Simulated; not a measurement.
# V2Ni4, revPBE with spin-orbit coupling: a self-consistent calculation at fixed positions

Program: an electronic-structure code (development build), plane waves with its own PAW datasets. The cell is strained, with displaced atoms. It was generated, and needn't be a real material.

## Input

Lengths are in Å, energies in eV and positions fractional. Keys for the starting density, mixing and convergence are left out.

```yaml
crystal:
  lattice:
    - [2.508278, -0.044207, 3.539121]
    - [2.677132, 0.023605, -3.660873]
    - [1.323187, 3.805631, -1.866936]
  atoms:
    - { symbol: V, position: [0.978293, 0.994302, 0.00317], spin: 2, spin_axis: [0.29797, 0.857, -0.42042] }
    - { symbol: V, position: [0.50321, 0.525718, 0.996114], spin: 2, spin_axis: [0.29797, 0.857, -0.42042] }
    - { symbol: Ni, position: [0.519665, 0.162956, 0.662585], spin: 2, spin_axis: [0.29797, 0.857, -0.42042] }
    - { symbol: Ni, position: [0.990414, 0.656839, 0.662314], spin: 2, spin_axis: [0.29797, 0.857, -0.42042] }
    - { symbol: Ni, position: [0.996487, 0.342921, 0.324479], spin: 2, spin_axis: [0.29797, 0.857, -0.42042] }
    - { symbol: Ni, position: [0.506779, 0.831159, 0.325216], spin: 2, spin_axis: [0.29797, 0.857, -0.42042] }
kpoints:
  mp_grid: { grid: [5, 5, 5], shift: [0.0, 0.5, 0.5] }
magnetization:
  noncollinear: true
  spin_orbit: true
scf:
  occupations: { method: fermi_dirac }
hamiltonian:
  pseudopotentials: { kind: paw_fr }
  xc: revpbe
basis:
  ecutwfc: 420
```

## Result

- Free energy: -29206.9151 eV per cell, -4867.8192 eV per atom (its zero depends on the PAW datasets)
- Energy extrapolated to zero smearing: -29206.8194 eV per cell
- Valence electrons: 98
- k-points at the start of the run: 125
- Spin: spinor wavefunctions, with every site's spin moment under 0.01 μB

Electrons near each atom are the smooth valence density's integral over a sphere (radii in Å: V 1.40, Ni 1.38). The spheres may overlap, only waves up to 11 Å⁻¹ are summed, and the values aren't ionic charges.

| Atom | Electrons |
|---|---|
| V 1 | 12.54 |
| V 2 | 12.52 |
| Ni 3 | 17.99 |
| Ni 4 | 17.97 |
| Ni 5 | 17.97 |
| Ni 6 | 17.99 |

Long-wave Fourier components of the smooth valence density, as the integral over the cell of the density times exp(-iG·r), in electrons:

| h k l | d, Å | Re | Im |
|---|---|---|---|
| 1 0 0 | 4.113 | 0.01 | 5.41 |
| 0 0 1 | 3.793 | -9.89 | -1.13 |
| 0 1 1 | 3.748 | 1.51 | 1.77 |
| 0 1 0 | 3.735 | -1.31 | 2.18 |
| 1 -1 -1 | 3.274 | -9.13 | 4.01 |
| 1 -1 0 | 3.226 | -12.8 | 3.07 |
| 1 0 -1 | 2.814 | 1.20 | -0.06 |
| 1 0 1 | 2.764 | -1.36 | -0.72 |
| 1 1 0 | 2.458 | -11.4 | 0.10 |
| 1 1 1 | 2.445 | -10.0 | -0.58 |
| 1 -2 -1 | 2.216 | 0.44 | 2.35 |
| 0 1 2 | 2.184 | 0.06 | 0.45 |
| 0 1 -1 | 2.176 | 0.02 | 1.05 |
| 0 2 1 | 2.151 | 56.0 | 1.13 |

This state isn't known to be the ground state.
